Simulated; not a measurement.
# Zn13Fe, r2SCAN: a self-consistent calculation at fixed positions

Program: an electronic-structure code (development build), plane waves with its own PAW datasets. The cell matches entry 2010723 of the Crystallography Open Database, at 1.013 times its volume per atom.

## Input

Lengths are in Å, energies in eV and positions fractional. Keys for the starting density, mixing and convergence are left out.

```yaml
crystal:
  lattice:
    - [3.648113, 3.815864, 4.051526]
    - [3.648113, -3.815864, 4.051526]
    - [3.078616, 0.0, -4.051526]
  atoms:
    - { symbol: Zn, position: [0.0, 0.0, 0.0] }
    - { symbol: Fe, position: [0.0, 0.0, 0.5] }
    - { symbol: Zn, position: [0.61406, 0.61406, 0.93392] }
    - { symbol: Zn, position: [0.38594, 0.38594, 0.06608] }
    - { symbol: Zn, position: [0.22002, 0.22002, 0.37074] }
    - { symbol: Zn, position: [0.77998, 0.77998, 0.62926] }
    - { symbol: Zn, position: [0.37112, 0.78158, 0.3187] }
    - { symbol: Zn, position: [0.21842, 0.62888, 0.6813] }
    - { symbol: Zn, position: [0.62888, 0.21842, 0.6813] }
    - { symbol: Zn, position: [0.78158, 0.37112, 0.3187] }
    - { symbol: Zn, position: [0.3544, 0.9965, 0.8023] }
    - { symbol: Zn, position: [0.0035, 0.6456, 0.1977] }
    - { symbol: Zn, position: [0.6456, 0.0035, 0.1977] }
    - { symbol: Zn, position: [0.9965, 0.3544, 0.8023] }
kpoints:
  mp_grid: { grid: [3, 3, 4], shift: [0.5, 0.5, 0.0] }
magnetization:
  spin_polarized: false
scf:
  occupations: { method: gaussian, width: 0.0744 }
  lower_state_search: "off"
hamiltonian:
  pseudopotentials: { kind: paw }
  xc: r2scan
basis:
  ecutwfc: 500
```

## Result

- Free energy: -47719.3555 eV per cell, -3408.5254 eV per atom (its zero depends on the PAW datasets)
- Energy extrapolated to zero smearing: -47719.3532 eV per cell
- Valence electrons: 172
- k-points at the start of the run: 14
- Spin: not polarised

Electrons near each atom are the smooth valence density's integral over a sphere (radii in Å: Zn 1.40, Fe 1.40). The spheres may overlap, only waves up to 11 Å⁻¹ are summed, and the values aren't ionic charges.

| Atom | Electrons |
|---|---|
| Zn 1 | 11.41 |
| Fe 2 | 15.90 |
| Zn 3 | 11.40 |
| Zn 4 | 11.40 |
| Zn 5 | 11.30 |
| Zn 6 | 11.30 |
| Zn 7 | 11.29 |
| Zn 8 | 11.29 |
| Zn 9 | 11.29 |
| Zn 10 | 11.29 |
| Zn 11 | 11.36 |
| Zn 12 | 11.36 |
| Zn 13 | 11.36 |
| Zn 14 | 11.36 |

Long-wave Fourier components of the smooth valence density, as its integral over the cell times exp(-iG·r), in electrons:

| h k l | d, Å | Re | Im |
|---|---|---|---|
| 0 1 0 | 6.216 | 11.1 | 0.00 |
| 1 0 0 | 6.216 | 11.1 | 0.00 |
| 1 1 0 | 5.356 | 7.41 | 0.00 |
| 0 0 1 | 4.999 | -3.00 | 0.00 |
| 0 1 -1 | 4.120 | -12.8 | 0.00 |
| 1 0 -1 | 4.120 | -12.8 | 0.00 |
| 1 1 -1 | 4.051 | -8.78 | 0.00 |
| 1 -1 0 | 3.816 | 4.55 | 0.00 |
| 0 1 1 | 3.704 | -12.9 | 0.00 |
| 1 0 1 | 3.704 | -12.9 | 0.00 |
| 1 1 1 | 3.355 | -2.00 | 0.00 |
| 1 2 0 | 3.234 | 4.80 | 0.00 |
| 2 1 0 | 3.234 | 4.80 | 0.00 |
| 0 2 0 | 3.108 | 2.82 | 0.00 |

This state isn't known to be the ground state.
